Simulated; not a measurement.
# NaRuS2, LDA with spin-orbit coupling: a self-consistent calculation at fixed positions

Program: an electronic-structure code (development build), plane waves with its own PAW datasets. The cell is a known structure type with other elements put in, at an estimated volume. It was generated, and needn't be a real material.

## Input

Lengths are in Å, energies in eV and positions fractional. Keys for the starting density, mixing and convergence are left out.

```yaml
crystal:
  lattice:
    - [1.885768, 3.266243, 0.0]
    - [-1.885768, 3.266243, 0.0]
    - [-1.885768, 1.088744, 6.226068]
  atoms:
    - { symbol: Na, position: [0.0, 0.0, 0.0] }
    - { symbol: Ru, position: [0.5, 0.0, 0.5], spin: 2, spin_axis: [0.07714, 0.50471, -0.85984] }
    - { symbol: S, position: [0.24332, 0.51336, 0.72996] }
    - { symbol: S, position: [0.75668, 0.48664, 0.27004] }
kpoints:
  mp_grid: { grid: [6, 6, 3], shift: [0.0, 0.0, 0.5] }
magnetization:
  noncollinear: true
  spin_orbit: true
scf:
  occupations: { method: fermi_dirac }
hamiltonian:
  pseudopotentials: { kind: paw_fr }
  xc: lda
basis:
  ecutwfc: 420
```

## Result

- Free energy: -8966.8308 eV per cell, -2241.7077 eV per atom (its zero depends on the PAW datasets)
- Energy extrapolated to zero smearing: -8966.7685 eV per cell
- Valence electrons: 37
- k-points at the start of the run: 56
- Spin: spinor wavefunctions
- Total spin moment of the cell: about (0.0, 0.0, -0.8) μB

Electrons near each atom are the smooth valence density's integral over a sphere (radii in Å: Na 1.40, Ru 1.40, S 1.32). The spheres may overlap, only waves up to 11 Å⁻¹ are summed, and the values aren't ionic charges. The spin moments are the program's own, under a smooth weight round each atom that overlaps its neighbours', so an atom can show some of a neighbour's spin and they needn't add up to the total.

| Atom | Electrons | Spin moment (x, y, z), μB |
|---|---|---|
| Na 1 | 8.39 | 0.00, 0.00, 0.00 |
| Ru 2 | 14.75 | 0.01, 0.01, -0.59 |
| S 3 | 5.22 | 0.00, 0.00, -0.04 |
| S 4 | 5.22 | 0.00, 0.00, -0.04 |

Long-wave Fourier components of the smooth valence density, as its integral over the cell times exp(-iG·r), in electrons:

| h k l | d, Å | Re | Im |
|---|---|---|---|
| 0 0 1 | 6.226 | -7.12 | 0.00 |
| 0 1 1 | 3.217 | -3.12 | 0.00 |
| 1 0 0 | 3.217 | -3.12 | 0.00 |
| 1 1 0 | 3.217 | -3.12 | 0.00 |
| 0 0 2 | 3.113 | 11.3 | 0.00 |
| 0 1 0 | 3.083 | 11.1 | 0.00 |
| 1 0 -1 | 3.083 | 11.1 | 0.00 |
| 1 1 1 | 3.083 | 11.1 | 0.00 |
| 0 1 2 | 2.676 | 18.9 | 0.00 |
| 1 0 1 | 2.676 | 18.9 | 0.00 |
| 1 1 -1 | 2.676 | 18.9 | 0.00 |
| 0 1 -1 | 2.459 | -1.05 | 0.00 |
| 1 0 -2 | 2.459 | -1.05 | 0.00 |
| 1 1 2 | 2.459 | -1.05 | 0.00 |

This state isn't known to be the ground state.
